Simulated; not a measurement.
# C2NP2OH5, r2SCAN: a self-consistent calculation at fixed positions

Program: an electronic-structure code (development build), plane waves with its own PAW datasets. The system is an isolated atom, molecule or cluster in a periodic box.

## Input

Lengths are in Å, energies in eV and positions fractional. Keys for the starting density, mixing and convergence are left out.

```yaml
crystal:
  lattice:
    - [14.236505, 0.0, 0.0]
    - [0.0, 12.846038, 0.0]
    - [0.0, 0.0, 14.469829]
  atoms:
    - { symbol: C, position: [0.428669955, 0.531717466, 0.439355188] }
    - { symbol: "N", position: [0.499752949, 0.468817286, 0.394862028] }
    - { symbol: P, position: [0.454421068, 0.593238086, 0.530691547] }
    - { symbol: P, position: [0.594908044, 0.584700848, 0.571714028] }
    - { symbol: O, position: [0.629691035, 0.492611139, 0.497229941] }
    - { symbol: C, position: [0.594818728, 0.517893781, 0.407492682] }
    - { symbol: H, position: [0.358767743, 0.529187794, 0.41664231] }
    - { symbol: H, position: [0.501297023, 0.3976011, 0.426877547] }
    - { symbol: H, position: [0.585412, 0.520497413, 0.647017338] }
    - { symbol: H, position: [0.585763746, 0.6023989, 0.394370549] }
    - { symbol: H, position: [0.641232257, 0.487126251, 0.352982662] }
kpoints:
  mp_grid: { grid: [1, 1, 1], shift: [0.0, 0.0, 0.0] }
magnetization:
  spin_polarized: false
scf:
  occupations: { method: fermi_dirac }
  lower_state_search: "off"
hamiltonian:
  pseudopotentials: { kind: paw }
  xc: r2scan
basis:
  ecutwfc: 500
```

## Result

- Free energy: -3051.5975 eV per cell, -277.4180 eV per atom (its zero depends on the PAW datasets)
- Energy extrapolated to zero smearing: -3051.5975 eV per cell
- Valence electrons: 34
- k-points at the start of the run: 1
- Spin: not polarised

Electrons near each atom are the smooth valence density's integral over a sphere (radii in Å: C 1.06, N 1.02, P 1.39, O 0.95, H 0.66). The spheres may overlap, only waves up to 11 Å⁻¹ are summed, and the values aren't ionic charges.

| Atom | Electrons |
|---|---|
| C 1 | 4.62 |
| N 2 | 5.47 |
| P 3 | 5.37 |
| P 4 | 5.61 |
| O 5 | 5.94 |
| C 6 | 4.75 |
| H 7 | 0.92 |
| H 8 | 0.94 |
| H 9 | 0.78 |
| H 10 | 0.87 |
| H 11 | 0.88 |

Long-wave Fourier components of the smooth valence density, as its integral over the cell times exp(-iG·r), in electrons:

| h k l | d, Å | Re | Im |
|---|---|---|---|
| 0 0 1 | 14.470 | -29.4 | -5.19 |
| 1 0 0 | 14.236 | -28.1 | 7.07 |
| 0 1 0 | 12.846 | -30.7 | 5.27 |
| 1 0 1 | 10.148 | 24.1 | -1.39 |
| 1 0 -1 | 10.148 | 24.3 | -10.6 |
| 0 1 1 | 9.607 | 24.9 | 0.55 |
| 0 1 -1 | 9.607 | 28.1 | -10.1 |
| 1 1 0 | 9.537 | 24.9 | -11.0 |
| 1 -1 0 | 9.537 | 25.7 | -2.36 |
| 1 1 1 | 7.963 | -20.1 | 4.59 |
| 1 1 -1 | 7.963 | -23.0 | 14.7 |
| 1 -1 1 | 7.963 | -23.3 | -2.53 |
| 1 -1 -1 | 7.963 | -20.5 | 6.09 |
| 0 0 2 | 7.235 | 18.1 | 7.91 |

This state isn't known to be the ground state.
